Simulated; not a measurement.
# Pr2Ge3Zn6, a composed functional: a self-consistent calculation at fixed positions

Program: an electronic-structure code (development build), plane waves with its own PAW datasets. The cell is disordered. It was generated, and needn't be a real material.

## Input

Lengths are in Å, energies in eV and positions fractional. Keys for the starting density, mixing and convergence are left out.

```yaml
crystal:
  lattice:
    - [6.089158, 0.469622, 0.057056]
    - [-0.122879, 5.876867, 1.521514]
    - [0.011124, -0.703343, 6.316617]
  atoms:
    - { symbol: Pr, position: [0.541644, 0.419801, 0.215993] }
    - { symbol: Pr, position: [0.30979, 0.963657, 0.007166] }
    - { symbol: Ge, position: [0.785832, 0.763322, 0.915315] }
    - { symbol: Ge, position: [0.160235, 0.620914, 0.629563] }
    - { symbol: Ge, position: [0.993089, 0.659104, 0.262198] }
    - { symbol: Zn, position: [0.945337, 0.295959, 0.507694] }
    - { symbol: Zn, position: [0.293794, 0.038454, 0.517598] }
    - { symbol: Zn, position: [0.72914, 0.186546, 0.848142] }
    - { symbol: Zn, position: [0.03412, 0.406354, 0.97736] }
    - { symbol: Zn, position: [0.576024, 0.564871, 0.659299] }
    - { symbol: Zn, position: [0.804961, 0.895809, 0.51697] }
kpoints:
  mp_grid: { grid: [3, 3, 3], shift: [0.5, 0.0, 0.5] }
magnetization:
  spin_polarized: false
scf:
  occupations: { method: fermi_dirac }
  lower_state_search: "off"
hamiltonian:
  pseudopotentials: { kind: paw }
  xc: { exchange: { slater: 0.52, rpw86: 0.48 }, correlation: lda }
basis:
  ecutwfc: 420
```

## Result

- Free energy: -46524.1805 eV per cell, -4229.4710 eV per atom (its zero depends on the PAW datasets)
- Energy extrapolated to zero smearing: -46523.6652 eV per cell
- Valence electrons: 140
- k-points at the start of the run: 14
- Spin: not polarised

Electrons near each atom are the smooth valence density's integral over a sphere (radii in Å: Pr 1.40, Ge 1.40, Zn 1.40). The spheres may overlap, only waves up to 11 Å⁻¹ are summed, and the values aren't ionic charges.

| Atom | Electrons |
|---|---|
| Pr 1 | 10.44 |
| Pr 2 | 10.45 |
| Ge 3 | 13.16 |
| Ge 4 | 13.01 |
| Ge 5 | 13.18 |
| Zn 6 | 11.38 |
| Zn 7 | 11.19 |
| Zn 8 | 11.39 |
| Zn 9 | 11.41 |
| Zn 10 | 11.35 |
| Zn 11 | 11.34 |

Long-wave Fourier components of the smooth valence density, as the integral over the cell of the density times exp(-iG·r), in electrons:

| h k l | d, Å | Re | Im |
|---|---|---|---|
| 0 0 1 | 6.291 | -7.50 | 14.9 |
| 1 0 0 | 6.098 | 18.9 | 12.2 |
| 0 1 0 | 6.001 | -12.6 | 11.0 |
| 0 1 1 | 4.687 | -2.78 | 1.46 |
| 1 1 0 | 4.404 | -10.2 | 2.48 |
| 1 0 -1 | 4.391 | 4.01 | 11.4 |
| 1 0 1 | 4.366 | -12.1 | 2.68 |
| 1 -1 0 | 4.160 | -8.56 | -8.41 |
| 0 1 -1 | 4.064 | -1.68 | -5.41 |
| 1 1 1 | 3.791 | -5.79 | 5.17 |
| 1 -1 -1 | 3.646 | 12.9 | -2.58 |
| 1 1 -1 | 3.449 | -13.1 | -5.15 |
| 1 -1 1 | 3.318 | -21.1 | -4.64 |
| 0 0 2 | 3.146 | 22.4 | -4.53 |

This state isn't known to be the ground state. Spin polarisation was switched off, and a magnetic state may lie much lower.
